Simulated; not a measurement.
# O6KClAs4, r2SCAN: a self-consistent calculation at fixed positions

Program: an electronic-structure code (development build), plane waves with its own PAW datasets. The cell is a known structure type with other elements put in, at an estimated volume, with no exact symmetry. It was generated, and needn't be a real material.

## Input

Lengths are in Å, energies in eV and positions fractional. Keys for the starting density, mixing and convergence are left out.

```yaml
crystal:
  lattice:
    - [5.42664064, -0.068087, 0.00546083]
    - [-2.77228473, 4.68931571, -0.01590554]
    - [0.00923331, -0.025722, 9.14537994]
  atoms:
    - { symbol: O, position: [0.525417, 0.057459, 0.323376] }
    - { symbol: O, position: [0.4564, 0.462956, 0.309461] }
    - { symbol: O, position: [0.001837, 0.498235, 0.313203] }
    - { symbol: O, position: [0.012647, 0.468764, 0.686848] }
    - { symbol: O, position: [0.501147, 0.503701, 0.692376] }
    - { symbol: O, position: [0.522512, 0.020622, 0.691855] }
    - { symbol: K, position: [0.987158, 0.005794, 0.515183] }
    - { symbol: Cl, position: [0.970419, 0.983788, 0.989853] }
    - { symbol: As, position: [0.322208, 0.676427, 0.219829] }
    - { symbol: As, position: [0.70038, 0.330196, 0.19271] }
    - { symbol: As, position: [0.367787, 0.656788, 0.788667] }
    - { symbol: As, position: [0.679312, 0.346724, 0.783765] }
kpoints:
  mp_grid: { grid: [4, 4, 2], shift: [0.5, 0.0, 0.5] }
magnetization:
  spin_polarized: false
scf:
  occupations: { method: fermi_dirac }
  lower_state_search: "off"
hamiltonian:
  pseudopotentials: { kind: paw }
  xc: r2scan
basis:
  ecutwfc: 500
```

## Result

- Free energy: -25495.1516 eV per cell, -2124.5960 eV per atom (its zero depends on the PAW datasets)
- Energy extrapolated to zero smearing: -25495.1516 eV per cell
- Valence electrons: 112
- k-points at the start of the run: 16
- Spin: not polarised

Electrons near each atom are the smooth valence density's integral over a sphere (radii in Å: O 0.95, K 1.40, Cl 1.28, As 1.40). The spheres may overlap, only waves up to 11 Å⁻¹ are summed, and the values aren't ionic charges.

| Atom | Electrons |
|---|---|
| O 1 | 5.73 |
| O 2 | 5.63 |
| O 3 | 5.87 |
| O 4 | 5.76 |
| O 5 | 5.98 |
| O 6 | 5.80 |
| K 7 | 7.78 |
| Cl 8 | 6.15 |
| As 9 | 14.84 |
| As 10 | 14.75 |
| As 11 | 15.22 |
| As 12 | 15.24 |

Long-wave Fourier components of the smooth valence density, as its integral over the cell times exp(-iG·r), in electrons:

| h k l | d, Å | Re | Im |
|---|---|---|---|
| 0 0 1 | 9.145 | -0.97 | 1.85 |
| 1 -1 0 | 4.739 | -23.2 | 4.19 |
| 0 1 0 | 4.654 | -23.7 | -4.15 |
| 1 0 0 | 4.637 | -21.0 | 3.85 |
| 0 0 2 | 4.573 | -52.3 | -1.51 |
| 1 -1 1 | 4.216 | -5.22 | 5.54 |
| 1 -1 -1 | 4.200 | -1.02 | -7.99 |
| 0 1 -1 | 4.157 | -2.98 | 2.47 |
| 0 1 1 | 4.138 | -4.44 | 0.36 |
| 1 0 -1 | 4.138 | 0.08 | 6.07 |
| 1 0 1 | 4.134 | -5.82 | -1.02 |
| 1 -1 2 | 3.298 | 31.9 | 0.36 |
| 1 -1 -2 | 3.283 | 34.3 | -5.10 |
| 0 1 -2 | 3.271 | 36.8 | 1.76 |

This state isn't known to be the ground state.
